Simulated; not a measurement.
# Cs2Y2Cd2Se5, a composed functional: a self-consistent calculation at fixed positions

Program: an electronic-structure code (development build), plane waves with its own PAW datasets. The cell is a crystal's, with a point defect. It was generated, and needn't be a real material.

## Input

Lengths are in Å, energies in eV and positions fractional. Keys for the starting density, mixing and convergence are left out.

```yaml
crystal:
  lattice:
    - [4.306878, 0.031896, 0.000634]
    - [2.093919, -7.791498, 0.030315]
    - [-0.001655, 0.041961, -10.96634]
  atoms:
    - { symbol: Cs, position: [0.701366, 0.534189, 0.745196] }
    - { symbol: Cs, position: [0.22473, 0.461572, 0.232191] }
    - { symbol: "Y", position: [0.024422, 0.004063, 0.995549] }
    - { symbol: "Y", position: [0.947472, 0.982295, 0.495517] }
    - { symbol: Cd, position: [0.463942, 0.099045, 0.756354] }
    - { symbol: Cd, position: [0.517918, 0.888414, 0.283928] }
    - { symbol: Se, position: [0.476956, 0.207028, 0.941075] }
    - { symbol: Se, position: [0.660863, 0.727927, 0.444696] }
    - { symbol: Se, position: [0.426393, 0.20843, 0.527023] }
    - { symbol: Se, position: [0.004073, 0.883775, 0.730527] }
    - { symbol: Se, position: [0.977711, 0.077898, 0.241993] }
kpoints:
  mp_grid: { grid: [4, 3, 2], shift: [0.5, 0.5, 0.0] }
magnetization:
  spin_polarized: false
scf:
  occupations: { method: fermi_dirac, width: 0.071 }
  lower_state_search: "off"
hamiltonian:
  pseudopotentials: { kind: paw }
  xc:
    exchange: { pbe: { weight: 1.0, kappa: 1.038, mu: 0.1416 } }
    correlation: lda
basis:
  ecutwfc: 420
```

## Result

- Free energy: -62846.9941 eV per cell, -5713.3631 eV per atom (its zero depends on the PAW datasets)
- Energy extrapolated to zero smearing: -62846.9829 eV per cell
- Valence electrons: 160
- k-points at the start of the run: 12
- Spin: not polarised

Electrons near each atom are the smooth valence density's integral over a sphere (radii in Å: Cs 1.40, Y 1.40, Cd 1.40, Se 1.40). The spheres may overlap, only waves up to 11 Å⁻¹ are summed, and the values aren't ionic charges.

| Atom | Electrons |
|---|---|
| Cs 1 | 6.72 |
| Cs 2 | 6.70 |
| Y 3 | 8.86 |
| Y 4 | 9.01 |
| Cd 5 | 19.07 |
| Cd 6 | 19.10 |
| Se 7 | 15.45 |
| Se 8 | 15.39 |
| Se 9 | 15.17 |
| Se 10 | 15.21 |
| Se 11 | 15.21 |

Long-wave Fourier components of the smooth valence density, as its integral over the cell times exp(-iG·r), in electrons:

| h k l | d, Å | Re | Im |
|---|---|---|---|
| 0 0 1 | 10.966 | -19.2 | 3.24 |
| 0 1 0 | 7.807 | 64.3 | -9.25 |
| 0 1 -1 | 6.383 | -16.4 | -20.3 |
| 0 1 1 | 6.337 | 13.1 | -16.8 |
| 0 0 2 | 5.483 | -21.7 | 16.7 |
| 0 1 -2 | 4.503 | -10.4 | -18.2 |
| 0 1 2 | 4.471 | -23.0 | -8.37 |
| 1 0 0 | 4.168 | -24.1 | 4.27 |
| 1 1 0 | 4.136 | -17.9 | 15.9 |
| 0 2 0 | 3.903 | 3.23 | -12.2 |
| 1 0 1 | 3.898 | 11.7 | -16.6 |
| 1 0 -1 | 3.894 | 3.96 | -4.19 |
| 1 1 -1 | 3.873 | 41.0 | 8.07 |
| 1 1 1 | 3.866 | -12.3 | 4.70 |

This state isn't known to be the ground state.
